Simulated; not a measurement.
# YSn6Nb6, r2SCAN: a self-consistent calculation at fixed positions

Program: an electronic-structure code (development build), plane waves with its own PAW datasets. The cell is a crystal's, with a point defect. It was generated, and needn't be a real material.

## Input

Lengths are in Å, energies in eV and positions fractional. Keys for the starting density, mixing and convergence are left out.

```yaml
crystal:
  lattice:
    - [2.808787, 4.946216, 0.107928]
    - [-2.965532, 5.036713, 0.066392]
    - [0.06863, 0.166292, 9.503097]
  atoms:
    - { symbol: "Y", position: [0.919437, 0.039956, 0.508158] }
    - { symbol: Sn, position: [0.511515, 0.506059, 0.229716] }
    - { symbol: Nb, position: [0.462653, 0.980598, 0.263893] }
    - { symbol: Nb, position: [0.99395, 0.491309, 0.251575] }
    - { symbol: Nb, position: [0.03607, 0.452371, 0.716672] }
    - { symbol: Nb, position: [0.462447, 0.985592, 0.765446] }
    - { symbol: Nb, position: [0.514606, 0.485452, 0.754698] }
    - { symbol: Sn, position: [0.947764, 0.040293, 0.134594] }
    - { symbol: Nb, position: [0.022455, 0.951203, 0.849006] }
    - { symbol: Sn, position: [0.706637, 0.673131, 0.975329] }
    - { symbol: Sn, position: [0.401911, 0.323392, 0.009417] }
    - { symbol: Sn, position: [0.643107, 0.702685, 0.51699] }
    - { symbol: Sn, position: [0.32912, 0.34699, 0.484432] }
kpoints:
  mp_grid: { grid: [4, 4, 2], shift: [0.0, 0.0, 0.0] }
magnetization:
  spin_polarized: false
scf:
  occupations: { method: fermi_dirac, width: 0.0999 }
  lower_state_search: "off"
hamiltonian:
  pseudopotentials: { kind: paw }
  xc: r2scan
basis:
  ecutwfc: 500
```

## Result

- Free energy: -67470.5141 eV per cell, -5190.0395 eV per atom (its zero depends on the PAW datasets)
- Energy extrapolated to zero smearing: -67470.3638 eV per cell
- Valence electrons: 173
- k-points at the start of the run: 20
- Spin: not polarised

Electrons near each atom are the smooth valence density's integral over a sphere (radii in Å: Y 1.40, Sn 1.40, Nb 1.40). The spheres may overlap, only waves up to 11 Å⁻¹ are summed, and the values aren't ionic charges.

| Atom | Electrons |
|---|---|
| Y 1 | 8.82 |
| Sn 2 | 12.64 |
| Nb 3 | 11.39 |
| Nb 4 | 11.38 |
| Nb 5 | 11.49 |
| Nb 6 | 11.59 |
| Nb 7 | 11.45 |
| Sn 8 | 12.44 |
| Nb 9 | 11.25 |
| Sn 10 | 12.46 |
| Sn 11 | 12.48 |
| Sn 12 | 12.56 |
| Sn 13 | 12.60 |

Long-wave Fourier components of the smooth valence density, as its integral over the cell times exp(-iG·r), in electrons:

| h k l | d, Å | Re | Im |
|---|---|---|---|
| 0 0 1 | 9.498 | 5.15 | 0.77 |
| 0 1 0 | 5.066 | -12.5 | -2.26 |
| 1 1 0 | 4.987 | -10.3 | -1.07 |
| 1 0 0 | 4.928 | -17.7 | 4.42 |
| 0 0 2 | 4.749 | -12.6 | -2.92 |
| 1 1 1 | 4.481 | 11.5 | -0.05 |
| 0 1 1 | 4.478 | 0.45 | 2.19 |
| 0 1 -1 | 4.461 | 9.24 | -0.77 |
| 1 0 1 | 4.430 | 4.16 | 4.26 |
| 1 1 -1 | 4.353 | 9.01 | 4.18 |
| 1 0 -1 | 4.321 | -0.02 | 2.52 |
| 1 1 2 | 3.502 | -1.76 | 6.77 |
| 1 0 2 | 3.473 | 3.03 | 3.38 |
| 0 1 2 | 3.473 | -3.45 | 4.05 |

This state isn't known to be the ground state.
